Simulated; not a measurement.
# CsHgN3O6, PBE: a self-consistent calculation at fixed positions

Program: an electronic-structure code (development build), plane waves with its own PAW datasets. The cell is strained, with displaced atoms. It was generated, and needn't be a real material.

## Input

Lengths are in Å, energies in eV and positions fractional. Keys for the starting density, mixing and convergence are left out.

```yaml
crystal:
  lattice:
    - [5.438908, -0.061256, -0.031164]
    - [-0.061256, 5.460849, -0.033747]
    - [-0.031164, -0.033747, 5.312539]
  atoms:
    - { symbol: Cs, position: [0.990549, 0.996402, 0.011362] }
    - { symbol: Hg, position: [0.498015, 0.518656, 0.501644] }
    - { symbol: "N", position: [0.001326, 0.525126, 0.512052] }
    - { symbol: "N", position: [0.502217, 0.015098, 0.505855] }
    - { symbol: "N", position: [0.506892, 0.486822, 0.975672] }
    - { symbol: O, position: [0.01356, 0.236598, 0.493009] }
    - { symbol: O, position: [0.024224, 0.776288, 0.491071] }
    - { symbol: O, position: [0.510913, 0.000528, 0.239852] }
    - { symbol: O, position: [0.488728, 0.008646, 0.804673] }
    - { symbol: O, position: [0.229998, 0.49295, 0.976234] }
    - { symbol: O, position: [0.7697, 0.496373, 0.002798] }
kpoints:
  mp_grid: { grid: [4, 4, 4], shift: [0.5, 0.5, 0.5] }
magnetization:
  spin_polarized: false
scf:
  occupations: { method: fermi_dirac }
  lower_state_search: "off"
hamiltonian:
  pseudopotentials: { kind: paw }
  xc: pbe
basis:
  ecutwfc: 420
```

## Result

- Free energy: -24015.8251 eV per cell, -2183.2568 eV per atom (its zero depends on the PAW datasets)
- Energy extrapolated to zero smearing: -24015.6405 eV per cell
- Valence electrons: 80
- k-points at the start of the run: 32
- Spin: not polarised

Electrons near each atom are the smooth valence density's integral over a sphere (radii in Å: Cs 1.40, Hg 1.40, N 1.02, O 0.95). The spheres may overlap, only waves up to 11 Å⁻¹ are summed, and the values aren't ionic charges.

| Atom | Electrons |
|---|---|
| Cs 1 | 6.74 |
| Hg 2 | 18.42 |
| N 3 | 4.83 |
| N 4 | 4.74 |
| N 5 | 4.81 |
| O 6 | 5.38 |
| O 7 | 5.59 |
| O 8 | 5.54 |
| O 9 | 5.37 |
| O 10 | 5.43 |
| O 11 | 5.51 |

Long-wave Fourier components of the smooth valence density, as its integral over the cell times exp(-iG·r), in electrons:

| h k l | d, Å | Re | Im |
|---|---|---|---|
| 0 1 0 | 5.460 | -13.5 | 1.21 |
| 1 0 0 | 5.438 | -13.7 | -0.93 |
| 0 0 1 | 5.312 | -12.9 | 0.83 |
| 1 -1 0 | 3.897 | 5.59 | 0.44 |
| 0 1 -1 | 3.832 | 6.18 | -0.27 |
| 1 0 -1 | 3.822 | 3.73 | 2.71 |
| 1 1 0 | 3.810 | 5.88 | -0.12 |
| 0 1 1 | 3.783 | 6.74 | -4.56 |
| 1 0 1 | 3.777 | 6.44 | 0.55 |
| 1 -1 1 | 3.143 | -3.57 | -1.15 |
| 1 -1 -1 | 3.141 | -3.84 | -1.49 |
| 1 1 -1 | 3.121 | -4.16 | 1.06 |
| 1 1 1 | 3.071 | -4.87 | 1.14 |
| 0 2 0 | 2.730 | 29.9 | -2.76 |

This state isn't known to be the ground state.
